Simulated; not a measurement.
# Ba2H2Cl2, PBE: a self-consistent calculation at fixed positions

Program: an electronic-structure code (development build), plane waves with its own PAW datasets. The cell matches entry 9009159 of the Crystallography Open Database, at 1.036 times its volume per atom.

## Input

Lengths are in Å, energies in eV and positions fractional. Keys for the starting density, mixing and convergence are left out.

```yaml
crystal:
  lattice:
    - [4.460895, 0.0, 0.0]
    - [0.0, 4.460895, 0.0]
    - [0.0, 0.0, 7.288422]
  atoms:
    - { symbol: Ba, position: [0.0, 0.5, 0.215] }
    - { symbol: Ba, position: [0.5, 0.0, 0.785] }
    - { symbol: H, position: [0.0, 0.0, 0.0] }
    - { symbol: H, position: [0.5, 0.5, 0.0] }
    - { symbol: Cl, position: [0.0, 0.5, 0.65] }
    - { symbol: Cl, position: [0.5, 0.0, 0.35] }
kpoints:
  mp_grid: { grid: [4, 4, 3], shift: [0.5, 0.5, 0.0] }
magnetization:
  spin_polarized: false
scf:
  occupations: { method: fermi_dirac }
  lower_state_search: "off"
hamiltonian:
  pseudopotentials: { kind: paw }
  xc: pbe
basis:
  ecutwfc: 420
```

## Result

- Free energy: -14099.4073 eV per cell, -2349.9012 eV per atom (its zero depends on the PAW datasets)
- Energy extrapolated to zero smearing: -14099.4073 eV per cell
- Valence electrons: 36
- k-points at the start of the run: 6
- Spin: not polarised

Electrons near each atom are the smooth valence density's integral over a sphere (radii in Å: Ba 1.40, H 0.66, Cl 1.28). The spheres may overlap, only waves up to 11 Å⁻¹ are summed, and the values aren't ionic charges.

| Atom | Electrons |
|---|---|
| Ba 1 | 7.32 |
| Ba 2 | 7.32 |
| H 3 | 0.63 |
| H 4 | 0.63 |
| Cl 5 | 6.23 |
| Cl 6 | 6.23 |

Long-wave Fourier components of the smooth valence density, as its integral over the cell times exp(-iG·r), in electrons:

| h k l | d, Å | Re | Im |
|---|---|---|---|
| 0 0 1 | 7.288 | -1.80 | 0.00 |
| 0 1 1 | 3.805 | 0.00 | 2.02 |
| 0 1 -1 | 3.805 | 0.00 | -2.02 |
| 1 0 1 | 3.805 | 0.00 | -2.02 |
| 1 0 -1 | 3.805 | 0.00 | 2.02 |
| 0 0 2 | 3.644 | -9.21 | 0.00 |
| 1 1 0 | 3.154 | -13.4 | 0.00 |
| 1 -1 0 | 3.154 | -13.4 | 0.00 |
| 1 1 1 | 2.895 | 4.22 | 0.00 |
| 1 1 -1 | 2.895 | 4.22 | 0.00 |
| 1 -1 1 | 2.895 | 4.22 | 0.00 |
| 1 -1 -1 | 2.895 | 4.22 | 0.00 |
| 0 1 2 | 2.822 | 0.00 | 8.71 |
| 0 1 -2 | 2.822 | 0.00 | -8.71 |

This state isn't known to be the ground state.
